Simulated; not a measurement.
# Cs2Ga14, r2SCAN: a self-consistent calculation at fixed positions

Program: an electronic-structure code (development build), plane waves with its own PAW datasets. The cell is a known structure type with other elements put in, at an estimated volume, with no exact symmetry. It was generated, and needn't be a real material.

## Input

Lengths are in Å, energies in eV and positions fractional. Keys for the starting density, mixing and convergence are left out.

```yaml
crystal:
  lattice:
    - [6.72354403, -0.03009675, 0.01254959]
    - [-3.38783692, 5.86155108, 0.02216421]
    - [-3.35235908, 2.01124237, 9.72602688]
  atoms:
    - { symbol: Cs, position: [0.1712, 0.795997, 0.586746] }
    - { symbol: Cs, position: [0.813103, 0.19274, 0.423191] }
    - { symbol: Ga, position: [0.179473, 0.802127, 0.956939] }
    - { symbol: Ga, position: [0.175165, 0.389386, 0.934245] }
    - { symbol: Ga, position: [0.564509, 0.763599, 0.988642] }
    - { symbol: Ga, position: [0.866438, 0.221555, 0.042496] }
    - { symbol: Ga, position: [0.424542, 0.146934, 0.071025] }
    - { symbol: Ga, position: [0.809819, 0.570379, 0.051131] }
    - { symbol: Ga, position: [0.429501, 0.539482, 0.401964] }
    - { symbol: Ga, position: [0.528937, 0.434911, 0.655432] }
    - { symbol: Ga, position: [0.231552, 0.765159, 0.211933] }
    - { symbol: Ga, position: [0.236612, 0.240353, 0.223219] }
    - { symbol: Ga, position: [0.713884, 0.722048, 0.222241] }
    - { symbol: Ga, position: [0.794935, 0.223255, 0.767075] }
    - { symbol: Ga, position: [0.184722, 0.231548, 0.775143] }
    - { symbol: Ga, position: [0.767015, 0.753085, 0.766706] }
kpoints:
  mp_grid: { grid: [3, 3, 2], shift: [0.5, 0.0, 0.5] }
magnetization:
  spin_polarized: false
scf:
  occupations: { method: fermi_dirac, width: 0.0383 }
  lower_state_search: "off"
hamiltonian:
  pseudopotentials: { kind: paw }
  xc: r2scan
basis:
  ecutwfc: 500
```

## Result

- Free energy: -64435.3523 eV per cell, -4027.2095 eV per atom (its zero depends on the PAW datasets)
- Energy extrapolated to zero smearing: -64435.3433 eV per cell
- Valence electrons: 200
- k-points at the start of the run: 9
- Spin: not polarised

Electrons near each atom are the smooth valence density's integral over a sphere (radii in Å: Cs 1.40, Ga 1.40). The spheres may overlap, only waves up to 11 Å⁻¹ are summed, and the values aren't ionic charges.

| Atom | Electrons |
|---|---|
| Cs 1 | 6.68 |
| Cs 2 | 6.69 |
| Ga 3 | 12.12 |
| Ga 4 | 12.38 |
| Ga 5 | 12.18 |
| Ga 6 | 12.12 |
| Ga 7 | 12.10 |
| Ga 8 | 12.20 |
| Ga 9 | 12.00 |
| Ga 10 | 12.15 |
| Ga 11 | 12.06 |
| Ga 12 | 11.87 |
| Ga 13 | 11.94 |
| Ga 14 | 12.03 |
| Ga 15 | 12.13 |
| Ga 16 | 11.91 |

Long-wave Fourier components of the smooth valence density, as its integral over the cell times exp(-iG·r), in electrons:

| h k l | d, Å | Re | Im |
|---|---|---|---|
| 0 0 1 | 9.722 | 51.8 | 0.59 |
| 1 -1 -1 | 5.739 | -7.39 | -5.21 |
| 0 1 0 | 5.721 | -20.1 | -2.19 |
| 1 0 0 | 5.703 | -6.33 | -4.42 |
| 0 1 1 | 5.445 | 22.4 | 0.46 |
| 1 -1 0 | 5.427 | 22.9 | 6.92 |
| 1 0 -1 | 5.379 | 24.9 | -10.5 |
| 0 0 2 | 4.861 | -4.45 | -10.0 |
| 1 -1 -2 | 4.567 | 2.44 | -0.96 |
| 1 0 1 | 4.560 | 0.09 | 8.70 |
| 0 1 -1 | 4.540 | -8.46 | 3.20 |
| 0 1 2 | 4.150 | -5.98 | 2.43 |
| 1 -1 1 | 4.128 | -16.3 | 3.38 |
| 1 0 -2 | 4.098 | -14.0 | -9.93 |

This state isn't known to be the ground state.
